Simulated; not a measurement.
# Lu2Si2N7, r2SCAN: a self-consistent calculation at fixed positions

Program: an electronic-structure code (development build), plane waves with its own PAW datasets. The cell is disordered. It was generated, and needn't be a real material.

## Input

Lengths are in Å, energies in eV and positions fractional. Keys for the starting density, mixing and convergence are left out.

```yaml
crystal:
  lattice:
    - [5.172258, -1.004054, 0.163791]
    - [0.624526, 5.677764, 0.638319]
    - [0.689422, -0.494308, 5.230454]
  atoms:
    - { symbol: Lu, position: [0.864753, 0.071008, 0.603723] }
    - { symbol: Lu, position: [0.623848, 0.544436, 0.399867] }
    - { symbol: Si, position: [0.91531, 0.936987, 0.101204] }
    - { symbol: Si, position: [0.221971, 0.445465, 0.838127] }
    - { symbol: "N", position: [0.584407, 0.556076, 0.909805] }
    - { symbol: "N", position: [0.242886, 0.860604, 0.823931] }
    - { symbol: "N", position: [0.839314, 0.361848, 0.979653] }
    - { symbol: "N", position: [0.453385, 0.95395, 0.372146] }
    - { symbol: "N", position: [0.364285, 0.152763, 0.636192] }
    - { symbol: "N", position: [0.551745, 0.15585, 0.086047] }
    - { symbol: "N", position: [0.926931, 0.668874, 0.822973] }
kpoints:
  mp_grid: { grid: [4, 3, 4], shift: [0.5, 0.0, 0.0] }
magnetization:
  spin_polarized: false
scf:
  occupations: { method: fermi_dirac }
  lower_state_search: "off"
hamiltonian:
  pseudopotentials: { kind: paw }
  xc: r2scan
basis:
  ecutwfc: 500
```

## Result

- Free energy: -33443.0650 eV per cell, -3040.2786 eV per atom (its zero depends on the PAW datasets)
- Energy extrapolated to zero smearing: -33442.9827 eV per cell
- Valence electrons: 93
- k-points at the start of the run: 24
- Spin: not polarised

Electrons near each atom are the smooth valence density's integral over a sphere (radii in Å: Lu 1.40, Si 1.40, N 1.02). The spheres may overlap, only waves up to 11 Å⁻¹ are summed, and the values aren't ionic charges.

| Atom | Electrons |
|---|---|
| Lu 1 | 22.75 |
| Lu 2 | 22.69 |
| Si 3 | 3.26 |
| Si 4 | 3.40 |
| N 5 | 4.60 |
| N 6 | 4.48 |
| N 7 | 4.65 |
| N 8 | 4.46 |
| N 9 | 4.57 |
| N 10 | 4.44 |
| N 11 | 4.66 |

Long-wave Fourier components of the smooth valence density, as its integral over the cell times exp(-iG·r), in electrons:

| h k l | d, Å | Re | Im |
|---|---|---|---|
| 0 1 0 | 5.724 | 1.76 | -3.78 |
| 0 0 1 | 5.210 | -21.1 | 9.63 |
| 1 0 0 | 5.170 | -7.11 | 30.1 |
| 1 0 1 | 4.051 | 8.25 | 4.60 |
| 1 -1 0 | 4.010 | 15.6 | -2.61 |
| 0 1 1 | 3.945 | -1.18 | 17.4 |
| 0 1 -1 | 3.767 | -10.4 | -13.1 |
| 1 1 0 | 3.684 | 22.6 | -11.1 |
| 1 0 -1 | 3.380 | 0.59 | -32.6 |
| 1 -1 1 | 3.356 | -27.5 | -12.8 |
| 1 1 1 | 3.260 | -25.3 | 11.5 |
| 1 -1 -1 | 3.026 | -8.26 | -5.66 |
| 0 2 0 | 2.862 | 25.7 | -23.3 |
| 1 1 -1 | 2.807 | -1.86 | 0.59 |

This state isn't known to be the ground state.
